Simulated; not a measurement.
# F2, PBE: a self-consistent calculation at fixed positions

Program: an electronic-structure code (development build), plane waves with its own PAW datasets. The system is an isolated atom, molecule or cluster in a periodic box.

## Input

Lengths are in Å, energies in eV and positions fractional. Keys for the starting density, mixing and convergence are left out.

```yaml
crystal:
  lattice:
    - [9.515877, 0.0, 0.0]
    - [0.0, 6.521778, 0.0]
    - [0.0, 0.0, 7.979753]
  atoms:
    - { symbol: F, position: [0.214768, 0.252537, 0.154934] }
    - { symbol: F, position: [0.251127, 0.084535, 0.277062] }
kpoints:
  mp_grid: { grid: [1, 1, 1], shift: [0.0, 0.0, 0.0] }
magnetization:
  spin_polarized: false
scf:
  occupations: { method: fermi_dirac }
  lower_state_search: "off"
hamiltonian:
  pseudopotentials: { kind: paw }
  xc: pbe
basis:
  ecutwfc: 420
```

## Result

- Free energy: -1611.0642 eV per cell, -805.5321 eV per atom (its zero depends on the PAW datasets)
- Energy extrapolated to zero smearing: -1611.0641 eV per cell
- Valence electrons: 14
- k-points at the start of the run: 1
- Spin: not polarised

Electrons near each atom are the smooth valence density's integral over a sphere (radii in Å: F 0.96). The spheres may overlap, only waves up to 11 Å⁻¹ are summed, and the values aren't ionic charges.

| Atom | Electrons |
|---|---|
| F 1 | 6.47 |
| F 2 | 6.47 |

Long-wave Fourier components of the smooth valence density, as its integral over the cell times exp(-iG·r), in electrons:

| h k l | d, Å | Re | Im |
|---|---|---|---|
| 1 0 0 | 9.516 | 1.44 | -13.4 |
| 0 0 1 | 7.980 | 2.64 | -12.2 |
| 0 1 0 | 6.522 | 5.56 | -9.90 |
| 1 0 1 | 6.114 | -10.9 | -3.61 |
| 1 0 -1 | 6.114 | 12.4 | -1.33 |
| 1 1 0 | 5.380 | -9.49 | -6.77 |
| 1 -1 0 | 5.380 | 9.40 | -4.03 |
| 0 1 1 | 5.050 | -9.29 | -8.24 |
| 0 1 -1 | 5.050 | 7.41 | 2.28 |
| 2 0 0 | 4.758 | -11.8 | -2.56 |
| 1 1 1 | 4.461 | -9.00 | 8.18 |
| 1 1 -1 | 4.461 | 3.38 | -7.88 |
| 1 -1 1 | 4.461 | -1.21 | -6.26 |
| 1 -1 -1 | 4.461 | 6.82 | 9.60 |

This state isn't known to be the ground state.
